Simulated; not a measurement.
# N8Be4Si4, PBE: a self-consistent calculation at fixed positions

Program: an electronic-structure code (development build), plane waves with its own PAW datasets. The cell is strained, with displaced atoms. It was generated, and needn't be a real material.

## Input

Lengths are in Å, energies in eV and positions fractional. Keys for the starting density, mixing and convergence are left out.

```yaml
crystal:
  lattice:
    - [5.066488, 0.034897, -0.021446]
    - [0.040296, 5.743575, -0.110078]
    - [-0.020141, -0.089526, 4.572336]
  atoms:
    - { symbol: "N", position: [0.081133, 0.141084, 0.36968] }
    - { symbol: "N", position: [0.936865, 0.860624, 0.909676] }
    - { symbol: "N", position: [0.410374, 0.620653, 0.906146] }
    - { symbol: "N", position: [0.546053, 0.366374, 0.39898] }
    - { symbol: Be, position: [0.05653, 0.631444, 0.994301] }
    - { symbol: Be, position: [0.912033, 0.403977, 0.494795] }
    - { symbol: Be, position: [0.404472, 0.116872, 0.518508] }
    - { symbol: Be, position: [0.576229, 0.872156, 0.004517] }
    - { symbol: "N", position: [0.081114, 0.593904, 0.373348] }
    - { symbol: "N", position: [0.923114, 0.386214, 0.879394] }
    - { symbol: "N", position: [0.392751, 0.11473, 0.882075] }
    - { symbol: "N", position: [0.615202, 0.872769, 0.340922] }
    - { symbol: Si, position: [0.034109, 0.124857, 0.990607] }
    - { symbol: Si, position: [0.916615, 0.913154, 0.526606] }
    - { symbol: Si, position: [0.43788, 0.635574, 0.489785] }
    - { symbol: Si, position: [0.542666, 0.403469, 0.998902] }
kpoints:
  mp_grid: { grid: [4, 3, 4], shift: [0.5, 0.5, 0.0] }
magnetization:
  spin_polarized: false
scf:
  occupations: { method: fermi_dirac }
  lower_state_search: "off"
hamiltonian:
  pseudopotentials: { kind: paw }
  xc: pbe
basis:
  ecutwfc: 420
```

## Result

- Free energy: -5998.5293 eV per cell, -374.9081 eV per atom (its zero depends on the PAW datasets)
- Energy extrapolated to zero smearing: -5998.5293 eV per cell
- Valence electrons: 64
- k-points at the start of the run: 24
- Spin: not polarised

Electrons near each atom are the smooth valence density's integral over a sphere (radii in Å: N 1.02, Be 1.31, Si 1.40). The spheres may overlap, only waves up to 11 Å⁻¹ are summed, and the values aren't ionic charges.

| Atom | Electrons |
|---|---|
| N 1 | 5.27 |
| N 2 | 5.41 |
| N 3 | 5.43 |
| N 4 | 5.26 |
| Be 5 | 4.20 |
| Be 6 | 3.72 |
| Be 7 | 3.42 |
| Be 8 | 3.80 |
| N 9 | 5.12 |
| N 10 | 5.23 |
| N 11 | 5.15 |
| N 12 | 5.28 |
| Si 13 | 5.93 |
| Si 14 | 5.05 |
| Si 15 | 5.12 |
| Si 16 | 5.61 |

Long-wave Fourier components of the smooth valence density, as the integral over the cell of the density times exp(-iG·r), in electrons:

| h k l | d, Å | Re | Im |
|---|---|---|---|
| 0 1 0 | 5.740 | -1.15 | -0.27 |
| 1 0 0 | 5.066 | 1.01 | -1.11 |
| 0 0 1 | 4.570 | 1.81 | -1.45 |
| 1 1 0 | 3.824 | 0.17 | 0.68 |
| 1 -1 0 | 3.773 | 3.63 | 1.24 |
| 0 1 -1 | 3.644 | 0.21 | 0.98 |
| 0 1 1 | 3.510 | 1.16 | 0.77 |
| 1 0 -1 | 3.407 | -0.32 | -1.01 |
| 1 0 1 | 3.379 | 1.28 | -0.16 |
| 1 1 -1 | 2.980 | -0.54 | -2.43 |
| 1 -1 1 | 2.937 | 2.36 | -1.85 |
| 1 1 1 | 2.888 | 1.66 | -0.22 |
| 1 -1 -1 | 2.882 | -2.90 | 0.30 |
| 0 2 0 | 2.870 | 1.50 | 0.07 |

This state isn't known to be the ground state.
